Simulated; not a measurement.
# InNSc3, r2SCAN: a self-consistent calculation at fixed positions

Program: an electronic-structure code (development build), plane waves with its own PAW datasets. The cell is a known structure type with other elements put in, at an estimated volume, with no exact symmetry. It was generated, and needn't be a real material.

## Input

Lengths are in Å, energies in eV and positions fractional. Keys for the starting density, mixing and convergence are left out.

```yaml
crystal:
  lattice:
    - [4.43212276, 0.03476803, -0.04652661]
    - [0.03476803, 4.4395527, 0.04347228]
    - [-0.04652661, 0.04347228, 4.50670207]
  atoms:
    - { symbol: In, position: [0.992059, 0.997947, 0.998113] }
    - { symbol: "N", position: [0.502172, 0.492803, 0.490484] }
    - { symbol: Sc, position: [0.50501, 0.498523, 0.991794] }
    - { symbol: Sc, position: [0.000953, 0.503788, 0.493545] }
    - { symbol: Sc, position: [0.497289, 0.998653, 0.506247] }
kpoints:
  mp_grid: { grid: [4, 4, 4], shift: [0.5, 0.0, 0.0] }
magnetization:
  spin_polarized: false
scf:
  occupations: { method: fermi_dirac }
  lower_state_search: "off"
hamiltonian:
  pseudopotentials: { kind: paw }
  xc: r2scan
basis:
  ecutwfc: 500
```

## Result

- Free energy: -12424.7930 eV per cell, -2484.9586 eV per atom (its zero depends on the PAW datasets)
- Energy extrapolated to zero smearing: -12424.7563 eV per cell
- Valence electrons: 51
- k-points at the start of the run: 32
- Spin: not polarised

Electrons near each atom are the smooth valence density's integral over a sphere (radii in Å: In 1.40, N 1.02, Sc 1.40). The spheres may overlap, only waves up to 11 Å⁻¹ are summed, and the values aren't ionic charges.

| Atom | Electrons |
|---|---|
| In 1 | 11.68 |
| N 2 | 4.96 |
| Sc 3 | 9.64 |
| Sc 4 | 9.68 |
| Sc 5 | 9.68 |

Long-wave Fourier components of the smooth valence density, as the integral over the cell of the density times exp(-iG·r), in electrons:

| h k l | d, Å | Re | Im |
|---|---|---|---|
| 0 0 1 | 4.505 | -2.51 | 0.28 |
| 0 1 0 | 4.439 | -2.50 | 0.13 |
| 1 0 0 | 4.431 | -2.51 | 0.63 |
| 0 1 1 | 3.193 | 5.05 | 0.50 |
| 1 0 -1 | 3.193 | 5.06 | 1.27 |
| 1 1 0 | 3.161 | 4.99 | 0.50 |
| 0 1 -1 | 3.131 | 4.96 | -0.50 |
| 1 0 1 | 3.126 | 4.93 | 0.15 |
| 1 -1 0 | 3.111 | 4.90 | -0.36 |
| 1 -1 -1 | 2.595 | 20.0 | 0.16 |
| 1 1 -1 | 2.589 | 19.9 | -0.02 |
| 1 1 1 | 2.587 | 19.9 | 0.35 |
| 1 -1 1 | 2.526 | 19.4 | 0.52 |
| 0 0 2 | 2.253 | 22.3 | 0.94 |

This state isn't known to be the ground state.
